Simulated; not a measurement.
# AsH3, r2SCANh: a self-consistent calculation at fixed positions

Program: an electronic-structure code (development build), plane waves with its own PAW datasets. The system is an isolated atom, molecule or cluster in a periodic box.

## Input

Lengths are in Å, energies in eV and positions fractional. Keys for the starting density, mixing and convergence are left out.

```yaml
crystal:
  lattice:
    - [14.039616, 0.0, 0.0]
    - [0.0, 13.694327, 0.0]
    - [0.0, 0.0, 12.634473]
  atoms:
    - { symbol: As, position: [0.509770704, 0.484373851, 0.466409971] }
    - { symbol: H, position: [0.507385009, 0.5696872, 0.533590029] }
    - { symbol: H, position: [0.41972973, 0.437832392, 0.495577245] }
    - { symbol: H, position: [0.58027027, 0.4303128, 0.525897128] }
kpoints:
  mp_grid: { grid: [1, 1, 1], shift: [0, 0, 0] }
magnetization:
  spin_polarized: false
scf:
  occupations: { method: cold, width: 0.0309 }
hamiltonian:
  pseudopotentials: { kind: paw }
  xc: r2scanh
basis:
  ecutwfc: 500
```

## Result

- Free energy: -4911.4238 eV per cell, -1227.8559 eV per atom (its zero depends on the PAW datasets)
- Valence electrons: 18
- k-points at the start of the run: 1
- Spin: not polarised

Electrons near each atom are the smooth valence density's integral over a sphere (radii in Å: As 1.40, H 0.66). The spheres may overlap, only waves up to 11 Å⁻¹ are summed, and the values aren't ionic charges.

| Atom | Electrons |
|---|---|
| As 1 | 14.68 |
| H 2 | 0.75 |
| H 3 | 0.73 |
| H 4 | 0.75 |

Long-wave Fourier components of the smooth valence density, as its integral over the cell times exp(-iG·r), in electrons:

| h k l | d, Å | Re | Im |
|---|---|---|---|
| 1 0 0 | 14.040 | -17.4 | 0.96 |
| 0 1 0 | 13.694 | -17.3 | -1.80 |
| 0 0 1 | 12.634 | -17.1 | -2.77 |
| 1 1 0 | 9.803 | 16.8 | 0.75 |
| 1 -1 0 | 9.803 | 16.6 | -2.59 |
| 1 0 1 | 9.392 | 16.6 | 1.82 |
| 1 0 -1 | 9.392 | 16.4 | -3.62 |
| 0 1 1 | 9.286 | 16.1 | 4.45 |
| 0 1 -1 | 9.286 | 16.7 | -1.00 |
| 1 1 1 | 7.745 | -15.8 | -3.40 |
| 1 1 -1 | 7.745 | -16.1 | 1.93 |
| 1 -1 1 | 7.745 | -16.2 | -0.23 |
| 1 -1 -1 | 7.745 | -15.4 | 5.15 |
| 2 0 0 | 7.020 | 15.6 | -1.79 |

This state isn't known to be the ground state.
